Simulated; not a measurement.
# Cs2Ni2Ag6, HSE06: a self-consistent calculation at fixed positions

Program: an electronic-structure code (development build), plane waves with its own PAW datasets. The cell is a known structure type with other elements put in, then strained and with its atoms displaced. It was generated, and needn't be a real material.

## Input

Lengths are in Å, energies in eV and positions fractional. Keys for the starting density, mixing and convergence are left out.

```yaml
crystal:
  lattice:
    - [6.842439, -0.093428, -0.049655]
    - [-3.502131, 6.129055, 0.078275]
    - [-0.041444, 0.05151, 5.622084]
  atoms:
    - { symbol: Cs, position: [0.326223, 0.665141, 0.754888] }
    - { symbol: Cs, position: [0.655088, 0.322731, 0.264239] }
    - { symbol: Ni, position: [0.005357, 0.003427, 0.983028] }
    - { symbol: Ni, position: [0.998747, 0.003298, 0.496085] }
    - { symbol: Ag, position: [0.157325, 0.3212, 0.245015] }
    - { symbol: Ag, position: [0.831526, 0.148621, 0.746518] }
    - { symbol: Ag, position: [0.684348, 0.845202, 0.251465] }
    - { symbol: Ag, position: [0.844907, 0.682766, 0.73878] }
    - { symbol: Ag, position: [0.160021, 0.84119, 0.238269] }
    - { symbol: Ag, position: [0.314442, 0.166197, 0.747398] }
kpoints:
  mp_grid: { grid: [2, 2, 2], shift: [0, 0, 0] }
magnetization:
  spin_polarized: false
scf:
  occupations: { method: fermi_dirac }
hamiltonian:
  pseudopotentials: { kind: paw }
  xc: hse06
basis:
  ecutwfc: 420
```

## Result

The hybrid ran on the mesh above. Its free energy and density were then corrected to a 3×3×3 mesh, by adding the change that a PBE run showed between the two meshes.

- Free energy: -68582.9209 eV per cell, -6858.2921 eV per atom (its zero depends on the PAW datasets)
- Valence electrons: 168
- k-points at the start of the run: 8
- Spin: not polarised

Electrons near each atom are the smooth valence density's integral over a sphere (radii in Å: Cs 1.40, Ni 1.38, Ag 1.40). The spheres may overlap, only waves up to 11 Å⁻¹ are summed, and the values aren't ionic charges.

| Atom | Electrons |
|---|---|
| Cs 1 | 6.73 |
| Cs 2 | 6.72 |
| Ni 3 | 18.18 |
| Ni 4 | 18.17 |
| Ag 5 | 18.11 |
| Ag 6 | 18.15 |
| Ag 7 | 18.13 |
| Ag 8 | 18.13 |
| Ag 9 | 18.11 |
| Ag 10 | 18.19 |

Long-wave Fourier components of the smooth valence density, as its integral over the cell times exp(-iG·r), in electrons:

| h k l | d, Å | Re | Im |
|---|---|---|---|
| 0 1 0 | 6.080 | 50.4 | -0.79 |
| 1 -1 0 | 6.031 | 49.5 | 1.07 |
| 1 0 0 | 5.895 | 49.4 | -0.55 |
| 0 0 1 | 5.621 | -0.67 | 1.39 |
| 0 1 1 | 4.164 | 15.1 | 1.59 |
| 1 -1 -1 | 4.156 | -15.9 | -2.40 |
| 0 1 -1 | 4.091 | -14.1 | -0.80 |
| 1 0 -1 | 4.075 | 15.3 | -4.84 |
| 1 -1 1 | 4.069 | 14.2 | 2.26 |
| 1 0 1 | 4.060 | -14.6 | -2.18 |
| 1 -2 0 | 3.529 | 9.67 | 3.37 |
| 1 1 0 | 3.447 | 9.53 | 2.77 |
| 2 -1 0 | 3.420 | 9.62 | -1.33 |
| 0 2 0 | 3.040 | -12.4 | -0.79 |

This state isn't known to be the ground state.
